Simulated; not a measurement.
# Co2C2O6, PBE: a self-consistent calculation at fixed positions

Program: an electronic-structure code (development build), plane waves with its own PAW datasets. The cell is strained, with displaced atoms. It was generated, and needn't be a real material.

## Input

Lengths are in Å, energies in eV and positions fractional. Keys for the starting density, mixing and convergence are left out.

```yaml
crystal:
  lattice:
    - [4.657327, -0.033441, -0.001912]
    - [-2.357625, 4.153657, -0.023506]
    - [-2.340363, 1.365465, 5.065891]
  atoms:
    - { symbol: Co, position: [0.009154, 0.003106, 0.009405] }
    - { symbol: Co, position: [0.499986, 0.512071, 0.498134] }
    - { symbol: C, position: [0.244706, 0.761517, 0.754883] }
    - { symbol: C, position: [0.75893, 0.263915, 0.245889] }
    - { symbol: O, position: [0.533266, 0.756267, 0.73063] }
    - { symbol: O, position: [0.255215, 0.037639, 0.743501] }
    - { symbol: O, position: [0.959219, 0.470812, 0.748756] }
    - { symbol: O, position: [0.474751, 0.246701, 0.242085] }
    - { symbol: O, position: [0.746609, 0.976634, 0.247544] }
    - { symbol: O, position: [0.032424, 0.534896, 0.260716] }
kpoints:
  mp_grid: { grid: [5, 5, 4], shift: [0.0, 0.5, 0.5] }
magnetization:
  spin_polarized: false
scf:
  occupations: { method: fermi_dirac }
  lower_state_search: "off"
hamiltonian:
  pseudopotentials: { kind: paw }
  xc: pbe
basis:
  ecutwfc: 420
```

## Result

- Free energy: -14152.6376 eV per cell, -1415.2638 eV per atom (its zero depends on the PAW datasets)
- Energy extrapolated to zero smearing: -14152.4945 eV per cell
- Valence electrons: 78
- k-points at the start of the run: 50
- Spin: not polarised

Electrons near each atom are the smooth valence density's integral over a sphere (radii in Å: Co 1.39, C 1.06, O 0.95). The spheres may overlap, only waves up to 11 Å⁻¹ are summed, and the values aren't ionic charges.

| Atom | Electrons |
|---|---|
| Co 1 | 16.39 |
| Co 2 | 16.51 |
| C 3 | 5.30 |
| C 4 | 5.79 |
| O 5 | 5.76 |
| O 6 | 5.93 |
| O 7 | 5.82 |
| O 8 | 5.95 |
| O 9 | 5.86 |
| O 10 | 5.93 |

Long-wave Fourier components of the smooth valence density, as the integral over the cell of the density times exp(-iG·r), in electrons:

| h k l | d, Å | Re | Im |
|---|---|---|---|
| 0 0 1 | 5.073 | -0.79 | -1.09 |
| 0 1 0 | 4.004 | 0.32 | 0.53 |
| 1 -1 -1 | 3.939 | -0.30 | -1.73 |
| 1 0 0 | 3.893 | -0.17 | -0.27 |
| 0 1 1 | 3.616 | 16.5 | -2.45 |
| 1 -1 0 | 3.605 | 15.6 | -0.18 |
| 1 0 -1 | 3.574 | 16.5 | 0.11 |
| 0 1 -1 | 2.817 | 33.1 | -1.56 |
| 1 -1 -2 | 2.776 | 32.8 | 3.10 |
| 1 0 1 | 2.759 | 32.3 | -1.18 |
| 0 0 2 | 2.536 | -3.73 | -2.38 |
| 1 -1 1 | 2.446 | 0.47 | -2.07 |
| 0 1 2 | 2.438 | -0.13 | -1.51 |
| 1 0 -2 | 2.437 | -0.19 | -1.16 |

This state isn't known to be the ground state. Spin polarisation was switched off, and a magnetic state may lie much lower.
